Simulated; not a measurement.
# Cu3NbS4, r2SCAN: a self-consistent calculation at fixed positions

Program: an electronic-structure code (development build), plane waves with its own PAW datasets. The cell is strained, with displaced atoms. It was generated, and needn't be a real material.

## Input

Lengths are in Å, energies in eV and positions fractional. Keys for the starting density, mixing and convergence are left out.

```yaml
crystal:
  lattice:
    - [5.501475, -0.041612, -0.00787]
    - [-0.041612, 5.520658, 0.069759]
    - [-0.00787, 0.069759, 5.533665]
  atoms:
    - { symbol: Cu, position: [0.429449, 0.984514, 0.979335] }
    - { symbol: Cu, position: [0.981741, 0.52006, 0.002146] }
    - { symbol: Cu, position: [0.041754, 0.982995, 0.521376] }
    - { symbol: Nb, position: [0.024618, 0.957997, 0.978011] }
    - { symbol: S, position: [0.268353, 0.221726, 0.240294] }
    - { symbol: S, position: [0.266468, 0.731487, 0.76054] }
    - { symbol: S, position: [0.76731, 0.71617, 0.177066] }
    - { symbol: S, position: [0.755424, 0.223554, 0.723636] }
kpoints:
  mp_grid: { grid: [3, 3, 3], shift: [0.5, 0.0, 0.0] }
magnetization:
  spin_polarized: false
scf:
  occupations: { method: fermi_dirac }
  lower_state_search: "off"
hamiltonian:
  pseudopotentials: { kind: paw }
  xc: r2scan
basis:
  ecutwfc: 500
```

## Result

- Free energy: -28083.2786 eV per cell, -3510.4098 eV per atom (its zero depends on the PAW datasets)
- Energy extrapolated to zero smearing: -28083.2786 eV per cell
- Valence electrons: 94
- k-points at the start of the run: 14
- Spin: not polarised

Electrons near each atom are the smooth valence density's integral over a sphere (radii in Å: Cu 1.40, Nb 1.40, S 1.32). The spheres may overlap, only waves up to 11 Å⁻¹ are summed, and the values aren't ionic charges.

| Atom | Electrons |
|---|---|
| Cu 1 | 19.22 |
| Cu 2 | 19.17 |
| Cu 3 | 18.67 |
| Nb 4 | 11.99 |
| S 5 | 5.43 |
| S 6 | 5.75 |
| S 7 | 5.88 |
| S 8 | 5.29 |

Long-wave Fourier components of the smooth valence density, as the integral over the cell of the density times exp(-iG·r), in electrons:

| h k l | d, Å | Re | Im |
|---|---|---|---|
| 0 0 1 | 5.532 | 29.5 | 6.20 |
| 0 1 0 | 5.519 | 27.4 | 8.41 |
| 1 0 0 | 5.501 | 28.2 | -11.5 |
| 0 1 1 | 3.957 | -9.25 | 12.3 |
| 1 -1 0 | 3.926 | -8.01 | -19.4 |
| 1 0 -1 | 3.906 | -6.54 | -2.66 |
| 1 0 1 | 3.896 | -3.96 | -0.68 |
| 1 1 0 | 3.867 | -5.43 | -9.68 |
| 0 1 -1 | 3.859 | -6.96 | 0.54 |
| 1 -1 -1 | 3.232 | -33.0 | 2.95 |
| 1 1 1 | 3.193 | -36.5 | 8.20 |
| 1 -1 1 | 3.172 | -35.1 | -16.4 |
| 1 1 -1 | 3.146 | -37.0 | -17.0 |
| 0 0 2 | 2.766 | 39.1 | -1.32 |

This state isn't known to be the ground state.
